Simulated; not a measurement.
# S4GeHgCu2, RPBE with spin-orbit coupling: a self-consistent calculation at fixed positions

Program: an electronic-structure code (development build), plane waves with its own PAW datasets. The cell is strained, with displaced atoms. It was generated, and needn't be a real material.

## Input

Lengths are in Å, energies in eV and positions fractional. Keys for the starting density, mixing and convergence are left out.

```yaml
crystal:
  lattice:
    - [-0.012025, 5.598158, 0.041266]
    - [5.600279, -0.012025, 0.008799]
    - [2.785675, 2.753427, -5.333731]
  atoms:
    - { symbol: S, position: [0.457517, 0.420855, 0.70651] }
    - { symbol: S, position: [0.572084, 0.106126, 0.308809] }
    - { symbol: S, position: [0.864162, 0.87131, 0.736701] }
    - { symbol: S, position: [0.160867, 0.594266, 0.256686] }
    - { symbol: Ge, position: [0.478155, 0.462191, 0.032918] }
    - { symbol: Hg, position: [0.03702, 0.024255, 0.955293] }
    - { symbol: Cu, position: [0.743751, 0.2774, 0.472149], spin: 1, spin_axis: [0.42096, 0.41609, -0.80602] }
    - { symbol: Cu, position: [0.249389, 0.763574, 0.483791], spin: 1, spin_axis: [0.42096, 0.41609, -0.80602] }
kpoints:
  mp_grid: { grid: [4, 4, 4], shift: [0.5, 0.0, 0.5] }
magnetization:
  noncollinear: true
  spin_orbit: true
scf:
  occupations: { method: fermi_dirac, width: 0.1457 }
hamiltonian:
  pseudopotentials: { kind: paw_fr }
  xc: rpbe
basis:
  ecutwfc: 420
```

## Result

- Free energy: -35054.5984 eV per cell, -4381.8248 eV per atom (its zero depends on the PAW datasets)
- Energy extrapolated to zero smearing: -35054.5782 eV per cell
- Valence electrons: 96
- k-points at the start of the run: 64
- Spin: spinor wavefunctions, with every site's spin moment under 0.01 μB

Electrons near each atom are the smooth valence density's integral over a sphere (radii in Å: S 1.32, Ge 1.40, Hg 1.40, Cu 1.40). The spheres may overlap, only waves up to 11 Å⁻¹ are summed, and the values aren't ionic charges.

| Atom | Electrons |
|---|---|
| S 1 | 5.43 |
| S 2 | 5.51 |
| S 3 | 5.34 |
| S 4 | 5.48 |
| Ge 5 | 13.09 |
| Hg 6 | 18.53 |
| Cu 7 | 18.81 |
| Cu 8 | 18.70 |

Long-wave Fourier components of the smooth valence density, as its integral over the cell times exp(-iG·r), in electrons:

| h k l | d, Å | Re | Im |
|---|---|---|---|
| 0 0 1 | 5.358 | -9.61 | -2.37 |
| 1 0 0 | 4.992 | 0.79 | -5.07 |
| 0 1 0 | 4.970 | 2.41 | -4.25 |
| 0 1 1 | 4.957 | 3.28 | 2.71 |
| 1 0 1 | 4.932 | 4.66 | 1.61 |
| 1 -1 0 | 3.968 | -5.78 | -7.07 |
| 1 1 1 | 3.950 | -6.04 | 0.53 |
| 1 -1 -1 | 3.201 | 51.0 | -13.8 |
| 1 1 0 | 3.199 | 51.8 | 5.93 |
| 1 -1 1 | 3.176 | 51.9 | 19.2 |
| 1 1 2 | 3.161 | 50.8 | -4.18 |
| 1 0 -1 | 3.032 | 5.22 | -9.74 |
| 0 1 -1 | 3.016 | 5.53 | -9.10 |
| 0 1 2 | 3.007 | 4.45 | 7.84 |

This state isn't known to be the ground state.
